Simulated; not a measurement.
# YV2O8K3, a composed functional: a self-consistent calculation at fixed positions

Program: an electronic-structure code (development build), plane waves with its own PAW datasets. The cell matches entry 4331323 of the Crystallography Open Database, at 1.000 times its volume per atom.

## Input

Lengths are in Å, energies in eV and positions fractional. Keys for the starting density, mixing and convergence are left out.

```yaml
crystal:
  lattice:
    - [5.8889, 0.0, 0.0]
    - [-2.94445, 5.09994, 0.0]
    - [0.0, 0.0, 7.6295]
  atoms:
    - { symbol: "Y", position: [0.0, 0.0, 0.5] }
    - { symbol: V, position: [0.6667, 0.3333, 0.7485] }
    - { symbol: V, position: [0.3333, 0.6667, 0.2515] }
    - { symbol: O, position: [0.6667, 0.3333, 0.9587] }
    - { symbol: O, position: [0.3333, 0.6667, 0.0413] }
    - { symbol: O, position: [0.3504, 0.1752, 0.6735] }
    - { symbol: O, position: [0.8248, 0.1752, 0.6735] }
    - { symbol: O, position: [0.8248, 0.6496, 0.6735] }
    - { symbol: O, position: [0.1752, 0.3504, 0.3265] }
    - { symbol: O, position: [0.1752, 0.8248, 0.3265] }
    - { symbol: O, position: [0.6496, 0.8248, 0.3265] }
    - { symbol: K, position: [0.6667, 0.3333, 0.2931] }
    - { symbol: K, position: [0.3333, 0.6667, 0.7069] }
    - { symbol: K, position: [0.0, 0.0, 0.0] }
kpoints:
  mp_grid: { grid: [4, 4, 3], shift: [0.0, 0.0, 0.5] }
magnetization:
  spin_polarized: false
scf:
  occupations: { method: fermi_dirac, width: 0.0405 }
  lower_state_search: "off"
hamiltonian:
  pseudopotentials: { kind: paw }
  xc: { exchange: r2scan, correlation: pbe }
basis:
  ecutwfc: 500
```

## Result

- Free energy: -18887.6026 eV per cell, -1349.1145 eV per atom (its zero depends on the PAW datasets)
- Energy extrapolated to zero smearing: -18887.6026 eV per cell
- Valence electrons: 112
- k-points at the start of the run: 17
- Spin: not polarised

Electrons near each atom are the smooth valence density's integral over a sphere (radii in Å: Y 1.40, V 1.40, O 0.95, K 1.40). The spheres may overlap, only waves up to 11 Å⁻¹ are summed, and the values aren't ionic charges.

| Atom | Electrons |
|---|---|
| Y 1 | 9.05 |
| V 2 | 15.28 |
| V 3 | 15.28 |
| O 4 | 5.81 |
| O 5 | 5.81 |
| O 6 | 5.80 |
| O 7 | 5.81 |
| O 8 | 5.80 |
| O 9 | 5.80 |
| O 10 | 5.81 |
| O 11 | 5.80 |
| K 12 | 7.86 |
| K 13 | 7.86 |
| K 14 | 7.80 |

Long-wave Fourier components of the smooth valence density, as its integral over the cell times exp(-iG·r), in electrons:

| h k l | d, Å | Re | Im |
|---|---|---|---|
| 0 0 1 | 7.630 | -10.9 | 0.00 |
| 0 1 0 | 5.100 | -4.69 | 0.00 |
| 1 0 0 | 5.100 | -4.69 | 0.00 |
| 1 -1 0 | 5.100 | -4.71 | 0.00 |
| 0 1 1 | 4.240 | 12.4 | 0.00 |
| 0 1 -1 | 4.240 | -23.6 | 0.00 |
| 1 0 1 | 4.240 | -23.6 | 0.00 |
| 1 0 -1 | 4.240 | 12.4 | 0.00 |
| 1 -1 1 | 4.240 | 12.4 | 0.00 |
| 1 -1 -1 | 4.240 | -23.6 | 0.00 |
| 0 0 2 | 3.815 | -25.3 | 0.00 |
| 1 0 2 | 3.055 | 16.5 | 0.00 |
| 1 0 -2 | 3.055 | 18.3 | 0.00 |
| 0 1 2 | 3.055 | 18.3 | 0.00 |

This state isn't known to be the ground state.
